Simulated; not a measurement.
# Si2S2Zr2, PBE: a self-consistent calculation at fixed positions

Program: an electronic-structure code (development build), plane waves with its own PAW datasets. The cell is strained, with displaced atoms. It was generated, and needn't be a real material.

## Input

Lengths are in Å, energies in eV and positions fractional. Keys for the starting density, mixing and convergence are left out.

```yaml
crystal:
  lattice:
    - [3.528166, 0.020674, 0.012626]
    - [0.020674, 3.526503, 0.001387]
    - [0.028701, 0.003154, 8.062091]
  atoms:
    - { symbol: Si, position: [0.96891, 0.005203, 0.999698] }
    - { symbol: Si, position: [0.49845, 0.505868, 0.004494] }
    - { symbol: S, position: [0.990212, 0.503132, 0.613811] }
    - { symbol: S, position: [0.477014, 0.008171, 0.374319] }
    - { symbol: Zr, position: [0.986136, 0.495559, 0.257764] }
    - { symbol: Zr, position: [0.478688, 0.992202, 0.724298] }
kpoints:
  mp_grid: { grid: [5, 5, 3], shift: [0.0, 0.5, 0.5] }
magnetization:
  spin_polarized: false
scf:
  occupations: { method: fermi_dirac, width: 0.0405 }
  lower_state_search: "off"
hamiltonian:
  pseudopotentials: { kind: paw }
  xc: pbe
basis:
  ecutwfc: 420
```

## Result

- Free energy: -11450.6511 eV per cell, -1908.4418 eV per atom (its zero depends on the PAW datasets)
- Energy extrapolated to zero smearing: -11450.6505 eV per cell
- Valence electrons: 44
- k-points at the start of the run: 38
- Spin: not polarised

Electrons near each atom are the smooth valence density's integral over a sphere (radii in Å: Si 1.40, S 1.32, Zr 1.40). The spheres may overlap, only waves up to 11 Å⁻¹ are summed, and the values aren't ionic charges.

| Atom | Electrons |
|---|---|
| Si 1 | 3.70 |
| Si 2 | 3.70 |
| S 3 | 5.49 |
| S 4 | 5.48 |
| Zr 5 | 10.18 |
| Zr 6 | 10.09 |

Long-wave Fourier components of the smooth valence density, as its integral over the cell times exp(-iG·r), in electrons:

| h k l | d, Å | Re | Im |
|---|---|---|---|
| 0 0 1 | 8.062 | -3.26 | -0.52 |
| 0 0 2 | 4.031 | -10.7 | -1.80 |
| 1 0 0 | 3.528 | 0.06 | -0.29 |
| 0 1 0 | 3.526 | -0.04 | 0.05 |
| 1 0 1 | 3.240 | 1.51 | -8.06 |
| 0 1 1 | 3.232 | -1.22 | 8.75 |
| 0 1 -1 | 3.230 | 0.07 | -8.69 |
| 1 0 -1 | 3.224 | -0.46 | 9.11 |
| 0 0 3 | 2.687 | 7.11 | 0.74 |
| 1 0 2 | 2.664 | 0.21 | -1.74 |
| 0 1 2 | 2.655 | 0.19 | 2.10 |
| 0 1 -2 | 2.653 | -0.30 | -2.27 |
| 1 0 -2 | 2.645 | -0.15 | 2.44 |
| 1 1 0 | 2.509 | -11.7 | -1.55 |

This state isn't known to be the ground state.
